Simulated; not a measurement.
# Br6Na2Ta, ωPBEh: a self-consistent calculation at fixed positions

Program: an electronic-structure code (development build), plane waves with its own PAW datasets. The cell is a known structure type with other elements put in, then strained and with its atoms displaced. It was generated, and needn't be a real material.

## Input

Lengths are in Å, energies in eV and positions fractional. Keys for the starting density, mixing and convergence are left out.

```yaml
crystal:
  lattice:
    - [-0.010347, 5.224207, 5.213481]
    - [5.179913, 0.013198, 5.189936]
    - [5.218599, 5.239348, -0.025488]
  atoms:
    - { symbol: Br, position: [0.729198, 0.226702, 0.263366] }
    - { symbol: Br, position: [0.272194, 0.760043, 0.237759] }
    - { symbol: Br, position: [0.275835, 0.724147, 0.796317] }
    - { symbol: Br, position: [0.748142, 0.226453, 0.753851] }
    - { symbol: Br, position: [0.24006, 0.273254, 0.712003] }
    - { symbol: Br, position: [0.739858, 0.758211, 0.268121] }
    - { symbol: Na, position: [0.260718, 0.231026, 0.243328] }
    - { symbol: Na, position: [0.77075, 0.745228, 0.71557] }
    - { symbol: Ta, position: [0.995068, 0.972739, 0.998513] }
kpoints:
  mp_grid: { grid: [2, 2, 2], shift: [0, 0, 0] }
magnetization:
  spin_polarized: false
scf:
  occupations: { method: cold, width: 0.0782 }
hamiltonian:
  pseudopotentials: { kind: paw }
  xc: wpbeh
total_charge: 1
basis:
  ecutwfc: 420
```

## Result

The hybrid ran on the mesh above. Its free energy and density were then corrected to a 3×3×3 mesh, by adding the change that a PBE run showed between the two meshes.

- Free energy: -29618.4348 eV per cell, -3290.9372 eV per atom (its zero depends on the PAW datasets)
- Valence electrons: 72
- k-points at the start of the run: 8
- Spin: not polarised

Electrons near each atom are the smooth valence density's integral over a sphere (radii in Å: Br 1.40, Na 1.40, Ta 1.40). The spheres may overlap, only waves up to 11 Å⁻¹ are summed, and the values aren't ionic charges.

| Atom | Electrons |
|---|---|
| Br 1 | 6.04 |
| Br 2 | 6.03 |
| Br 3 | 6.14 |
| Br 4 | 6.05 |
| Br 5 | 6.00 |
| Br 6 | 6.10 |
| Na 7 | 8.03 |
| Na 8 | 8.03 |
| Ta 9 | 10.76 |

Long-wave Fourier components of the smooth valence density, as its integral over the cell times exp(-iG·r), in electrons:

| h k l | d, Å | Re | Im |
|---|---|---|---|
| 0 0 1 | 6.052 | 8.80 | -0.48 |
| 1 0 0 | 6.029 | 8.46 | 0.30 |
| 1 1 1 | 6.013 | 13.0 | 1.78 |
| 0 1 0 | 5.992 | 11.6 | 1.72 |
| 1 0 1 | 5.225 | 3.97 | -0.38 |
| 1 1 0 | 5.214 | 4.19 | 3.96 |
| 0 1 1 | 5.204 | 4.89 | -0.69 |
| 1 0 -1 | 3.701 | 13.6 | -5.07 |
| 1 1 2 | 3.697 | 13.7 | 7.14 |
| 0 1 -1 | 3.692 | 13.6 | 4.19 |
| 2 1 1 | 3.690 | 13.4 | 1.29 |
| 1 -1 0 | 3.677 | 13.8 | -0.20 |
| 1 2 1 | 3.666 | 13.3 | 5.55 |
| 1 0 2 | 3.157 | 8.26 | -0.57 |

This state isn't known to be the ground state.
